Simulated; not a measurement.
# AgFeO2, r2SCAN: a self-consistent calculation at fixed positions

Program: an electronic-structure code (development build), plane waves with its own PAW datasets. The cell is a known structure type with other elements put in, then strained and with its atoms displaced. It was generated, and needn't be a real material.

## Input

Lengths are in Å, energies in eV and positions fractional. Keys for the starting density, mixing and convergence are left out.

```yaml
crystal:
  lattice:
    - [0.736046, -3.198753, -0.023505]
    - [0.033232, 1.697611, -2.705383]
    - [5.398464, 3.311855, 0.015389]
  atoms:
    - { symbol: Ag, position: [0.012085, 0.003991, 0.996814] }
    - { symbol: Fe, position: [0.510118, 0.495086, 0.501702] }
    - { symbol: O, position: [0.111985, 0.891022, 0.341696] }
    - { symbol: O, position: [0.87245, 0.116512, 0.661942] }
kpoints:
  mp_grid: { grid: [6, 7, 3], shift: [0.5, 0.0, 0.0] }
magnetization:
  spin_polarized: false
scf:
  occupations: { method: fermi_dirac, width: 0.054 }
  lower_state_search: "off"
hamiltonian:
  pseudopotentials: { kind: paw }
  xc: r2scan
basis:
  ecutwfc: 500
```

## Result

- Free energy: -13223.9722 eV per cell, -3305.9931 eV per atom (its zero depends on the PAW datasets)
- Energy extrapolated to zero smearing: -13223.9380 eV per cell
- Valence electrons: 47
- k-points at the start of the run: 63
- Spin: not polarised

Electrons near each atom are the smooth valence density's integral over a sphere (radii in Å: Ag 1.40, Fe 1.40, O 0.95). The spheres may overlap, only waves up to 11 Å⁻¹ are summed, and the values aren't ionic charges.

| Atom | Electrons |
|---|---|
| Ag 1 | 18.17 |
| Fe 2 | 15.65 |
| O 3 | 5.62 |
| O 4 | 5.65 |

Long-wave Fourier components of the smooth valence density, as the integral over the cell of the density times exp(-iG·r), in electrons:

| h k l | d, Å | Re | Im |
|---|---|---|---|
| 0 0 1 | 5.936 | -3.51 | 0.55 |
| 0 0 2 | 2.968 | 20.0 | 0.35 |
| 1 -1 -1 | 2.797 | 7.68 | 0.63 |
| 1 0 0 | 2.761 | 7.14 | 0.10 |
| 1 0 -1 | 2.733 | 23.9 | -1.59 |
| 0 1 0 | 2.717 | 7.27 | -0.77 |
| 1 -1 0 | 2.638 | 22.7 | -1.49 |
| 0 1 1 | 2.624 | 22.9 | 0.11 |
| 1 -1 -2 | 2.434 | 13.3 | -2.38 |
| 0 1 -1 | 2.341 | 12.9 | 0.03 |
| 1 0 1 | 2.324 | 12.7 | -1.54 |
| 1 0 -2 | 2.274 | -6.10 | -1.21 |
| 0 1 2 | 2.173 | -5.73 | 0.34 |
| 1 -1 1 | 2.150 | -5.54 | 0.29 |

This state isn't known to be the ground state. Spin polarisation was switched off, and a magnetic state may lie much lower.
